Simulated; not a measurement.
# U2S2O2, PBE: a self-consistent calculation at fixed positions

Program: an electronic-structure code (development build), plane waves with its own PAW datasets. The cell is a known structure type with other elements put in, at an estimated volume. It was generated, and needn't be a real material.

## Input

Lengths are in Å, energies in eV and positions fractional. Keys for the starting density, mixing and convergence are left out.

```yaml
crystal:
  lattice:
    - [3.817753, 0.0, 0.0]
    - [0.0, 3.817753, 0.0]
    - [0.0, 0.0, 6.835304]
  atoms:
    - { symbol: U, position: [0.25, 0.25, 0.18984] }
    - { symbol: U, position: [0.75, 0.75, 0.81016] }
    - { symbol: S, position: [0.25, 0.25, 0.6327] }
    - { symbol: S, position: [0.75, 0.75, 0.3673] }
    - { symbol: O, position: [0.75, 0.25, 0.0] }
    - { symbol: O, position: [0.25, 0.75, 0.0] }
kpoints:
  mp_grid: { grid: [5, 5, 3], shift: [0.0, 0.0, 0.0] }
magnetization:
  spin_polarized: false
scf:
  occupations: { method: fermi_dirac, width: 0.0328 }
  lower_state_search: "off"
hamiltonian:
  pseudopotentials: { kind: paw }
  xc: pbe
basis:
  ecutwfc: 420
```

## Result

- Free energy: -31128.6442 eV per cell, -5188.1074 eV per atom (its zero depends on the PAW datasets)
- Energy extrapolated to zero smearing: -31128.6027 eV per cell
- Valence electrons: 52
- k-points at the start of the run: 12
- Spin: not polarised

Electrons near each atom are the smooth valence density's integral over a sphere (radii in Å: U 1.40, S 1.32, O 0.95). The spheres may overlap, only waves up to 11 Å⁻¹ are summed, and the values aren't ionic charges.

| Atom | Electrons |
|---|---|
| U 1 | 10.91 |
| U 2 | 10.91 |
| S 3 | 5.35 |
| S 4 | 5.35 |
| O 5 | 5.77 |
| O 6 | 5.77 |

Long-wave Fourier components of the smooth valence density, as the integral over the cell of the density times exp(-iG·r), in electrons:

| h k l | d, Å | Re | Im |
|---|---|---|---|
| 0 0 1 | 6.835 | 12.7 | 0.00 |
| 0 0 2 | 3.418 | -0.80 | 0.00 |
| 0 1 1 | 3.333 | -7.23 | 0.00 |
| 0 1 -1 | 3.333 | 7.23 | 0.00 |
| 1 0 1 | 3.333 | -7.23 | 0.00 |
| 1 0 -1 | 3.333 | 7.23 | 0.00 |
| 1 1 0 | 2.700 | -4.93 | 0.00 |
| 1 -1 0 | 2.700 | 4.93 | 0.00 |
| 0 1 2 | 2.546 | -9.31 | 0.00 |
| 0 1 -2 | 2.546 | 9.31 | 0.00 |
| 1 0 2 | 2.546 | -9.31 | 0.00 |
| 1 0 -2 | 2.546 | 9.31 | 0.00 |
| 1 1 1 | 2.511 | 7.37 | 0.00 |
| 1 1 -1 | 2.511 | 7.37 | 0.00 |

This state isn't known to be the ground state.
